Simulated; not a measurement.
# PbTiO3, r2SCANh: a self-consistent calculation at fixed positions

Program: an electronic-structure code (development build), plane waves with its own PAW datasets. The cell matches entry 2107528 of the Crystallography Open Database, at 0.975 times its volume per atom.

## Input

Lengths are in Å, energies in eV and positions fractional. Keys for the starting density, mixing and convergence are left out.

```yaml
crystal:
  lattice:
    - [3.91739749, 0.0, 0.0]
    - [0.0, 3.91739749, 0.0]
    - [0.0, 0.0, 3.98264943]
  atoms:
    - { symbol: Pb, position: [0.0, 0.0, 0.0], spin: 0.0 }
    - { symbol: Ti, position: [0.5, 0.5, 0.523], spin: 1.0 }
    - { symbol: O, position: [0.5, 0.5, 0.061], spin: 0.0 }
    - { symbol: O, position: [0.5, 0.0, 0.563], spin: 0.0 }
    - { symbol: O, position: [0.0, 0.5, 0.563], spin: 0.0 }
kpoints:
  mp_grid: { grid: [3, 3, 3], shift: [0, 0, 0] }
magnetization:
  spin_polarized: true
scf:
  occupations: { method: fermi_dirac }
hamiltonian:
  pseudopotentials: { kind: paw }
  xc: r2scanh
basis:
  ecutwfc: 500
```

## Result

The hybrid ran on the mesh above. Its free energy and density were then corrected to a 5×5×5 mesh, by adding the change that an r2SCAN run showed between the two meshes.

- Free energy: -16133.6441 eV per cell, -3226.7288 eV per atom (its zero depends on the PAW datasets)
- Valence electrons: 44
- k-points at the start of the run: 6
- Spin: collinear, with every site's spin moment under 0.01 μB

Electrons near each atom are the smooth valence density's integral over a sphere (radii in Å: Pb 1.40, Ti 1.40, O 0.95). The spheres may overlap, only waves up to 11 Å⁻¹ are summed, and the values aren't ionic charges.

| Atom | Electrons |
|---|---|
| Pb 1 | 11.79 |
| Ti 2 | 11.92 |
| O 3 | 5.75 |
| O 4 | 5.76 |
| O 5 | 5.76 |

Long-wave Fourier components of the smooth valence density, as its integral over the cell times exp(-iG·r), in electrons:

| h k l | d, Å | Re | Im |
|---|---|---|---|
| 0 0 1 | 3.983 | -3.83 | 3.23 |
| 0 1 0 | 3.917 | -4.33 | 0.00 |
| 1 0 0 | 3.917 | -4.33 | 0.00 |
| 0 1 1 | 2.793 | 9.54 | 0.65 |
| 0 1 -1 | 2.793 | 9.54 | -0.65 |
| 1 0 1 | 2.793 | 9.54 | 0.65 |
| 1 0 -1 | 2.793 | 9.54 | -0.65 |
| 1 1 0 | 2.770 | 9.20 | 0.00 |
| 1 -1 0 | 2.770 | 9.20 | 0.00 |
| 1 1 1 | 2.274 | 9.82 | -3.36 |
| 1 1 -1 | 2.274 | 9.82 | 3.36 |
| 1 -1 1 | 2.274 | 9.82 | -3.36 |
| 1 -1 -1 | 2.274 | 9.82 | 3.36 |
| 0 0 2 | 1.991 | 15.2 | -7.83 |

This state isn't known to be the ground state. A hybrid can settle in a wrong state on a partly filled d or f shell, so these values are doubtful.
